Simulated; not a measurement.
# Ir6Mo2, r2SCAN: a self-consistent calculation at fixed positions

Program: an electronic-structure code (development build), plane waves with its own PAW datasets. The cell matches entry 1523680 of the Crystallography Open Database, at 1.023 times its volume per atom.

## Input

Lengths are in Å, energies in eV and positions fractional. Keys for the starting density, mixing and convergence are left out.

```yaml
crystal:
  lattice:
    - [2.764404, 4.788086, 0.0]
    - [-2.764404, 4.788086, 0.0]
    - [0.0, 0.0, 4.418411]
  atoms:
    - { symbol: Ir, position: [0.833, 0.833, 0.25] }
    - { symbol: Ir, position: [0.167, 0.666, 0.75] }
    - { symbol: Ir, position: [0.334, 0.833, 0.25] }
    - { symbol: Ir, position: [0.167, 0.167, 0.75] }
    - { symbol: Ir, position: [0.833, 0.334, 0.25] }
    - { symbol: Ir, position: [0.666, 0.167, 0.75] }
    - { symbol: Mo, position: [0.3333, 0.3334, 0.25] }
    - { symbol: Mo, position: [0.6666, 0.6667, 0.75] }
kpoints:
  mp_grid: { grid: [4, 4, 4], shift: [0.0, 0.0, 0.0] }
magnetization:
  spin_polarized: false
scf:
  occupations: { method: fermi_dirac }
  lower_state_search: "off"
hamiltonian:
  pseudopotentials: { kind: paw }
  xc: r2scan
basis:
  ecutwfc: 500
```

## Result

- Free energy: -81630.4601 eV per cell, -10203.8075 eV per atom (its zero depends on the PAW datasets)
- Energy extrapolated to zero smearing: -81630.3695 eV per cell
- Valence electrons: 130
- k-points at the start of the run: 21
- Spin: not polarised

Electrons near each atom are the smooth valence density's integral over a sphere (radii in Å: Ir 1.40, Mo 1.40). The spheres may overlap, only waves up to 11 Å⁻¹ are summed, and the values aren't ionic charges.

| Atom | Electrons |
|---|---|
| Ir 1 | 16.21 |
| Ir 2 | 16.21 |
| Ir 3 | 16.21 |
| Ir 4 | 16.21 |
| Ir 5 | 16.21 |
| Ir 6 | 16.21 |
| Mo 7 | 12.79 |
| Mo 8 | 12.79 |

Long-wave Fourier components of the smooth valence density, as its integral over the cell times exp(-iG·r), in electrons:

| h k l | d, Å | Re | Im |
|---|---|---|---|
| 0 1 0 | 4.788 | 2.55 | 0.00 |
| 1 0 0 | 4.788 | 2.55 | 0.00 |
| 1 1 0 | 4.788 | 2.55 | 0.00 |
| 0 1 1 | 3.247 | 4.27 | 0.00 |
| 0 1 -1 | 3.247 | -4.27 | 0.00 |
| 1 0 1 | 3.247 | 4.27 | 0.00 |
| 1 0 -1 | 3.247 | -4.27 | 0.00 |
| 1 1 1 | 3.247 | -4.27 | 0.00 |
| 1 1 -1 | 3.247 | 4.27 | 0.00 |
| 1 -1 0 | 2.764 | -4.29 | 0.01 |
| 1 2 0 | 2.764 | -4.29 | 0.00 |
| 2 1 0 | 2.764 | -4.29 | 0.00 |
| 0 2 0 | 2.394 | -28.5 | 0.00 |
| 2 0 0 | 2.394 | -28.5 | 0.00 |

This state isn't known to be the ground state.
